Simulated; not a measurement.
# RuRe, PBE +U with spin-orbit coupling: a self-consistent calculation at fixed positions

Program: an electronic-structure code (development build), plane waves with its own PAW datasets. The cell is a known structure type with other elements put in, then strained and with its atoms displaced. It was generated, and needn't be a real material.

## Input

Lengths are in Å, energies in eV and positions fractional. Keys for the starting density, mixing and convergence are left out.

```yaml
crystal:
  lattice:
    - [3.12519, 0.05504, 0.041254]
    - [0.05504, 2.925997, -0.014485]
    - [0.041254, -0.014485, 2.904458]
  atoms:
    - { symbol: Ru, position: [0.478469, 0.519256, 0.50126] }
    - { symbol: Re, position: [0.973721, 0.007878, 0.005201] }
kpoints:
  mp_grid: { grid: [6, 6, 6], shift: [0.0, 0.5, 0.0] }
magnetization:
  noncollinear: true
  spin_orbit: true
scf:
  occupations: { method: fermi_dirac }
hamiltonian:
  pseudopotentials: { kind: paw_fr }
  xc: pbe
  hubbard:
    projectors: all-electron-ortho-atomic
    sites: [{ species: Re, l: d, u_eff: 1.31 }]
basis:
  ecutwfc: 420
```

## Result

- Free energy: -16772.4215 eV per cell, -8386.2107 eV per atom (its zero depends on the PAW datasets)
- Energy extrapolated to zero smearing: -16772.3790 eV per cell
- Valence electrons: 31
- k-points at the start of the run: 108
- Spin: spinor wavefunctions, with every site's spin moment under 0.01 μB

Electrons near each atom are the smooth valence density's integral over a sphere (radii in Å: Ru 1.40, Re 1.40). The spheres may overlap, only waves up to 11 Å⁻¹ are summed, and the values aren't ionic charges.

| Atom | Electrons |
|---|---|
| Ru 1 | 15.80 |
| Re 2 | 14.12 |

Eigenvalues of the Hubbard occupation matrices (spin and orbital together):

- Re 2 5d: 0.48 0.48 0.53 0.53 0.58 0.58 0.69 0.69 0.69 0.69

Long-wave Fourier components of the smooth valence density, as its integral over the cell times exp(-iG·r), in electrons:

| h k l | d, Å | Re | Im |
|---|---|---|---|
| 1 0 0 | 3.123 | -1.42 | 0.07 |
| 0 1 0 | 2.925 | -1.37 | 0.76 |
| 0 0 1 | 2.904 | -1.45 | -0.19 |
| 1 1 0 | 2.175 | 11.8 | 0.70 |
| 1 0 1 | 2.156 | 11.6 | 1.51 |
| 1 0 -1 | 2.098 | 11.0 | 1.86 |
| 1 -1 0 | 2.097 | 10.8 | 2.62 |
| 0 1 -1 | 2.071 | 10.9 | -0.77 |
| 0 1 1 | 2.050 | 10.6 | -1.16 |
| 1 1 1 | 1.750 | -1.04 | 0.26 |
| 1 1 -1 | 1.731 | -1.05 | 0.40 |
| 1 -1 1 | 1.721 | -0.93 | -0.46 |
| 1 -1 -1 | 1.679 | -0.92 | -0.30 |
| 2 0 0 | 1.561 | 5.68 | 1.73 |

This state isn't known to be the ground state.
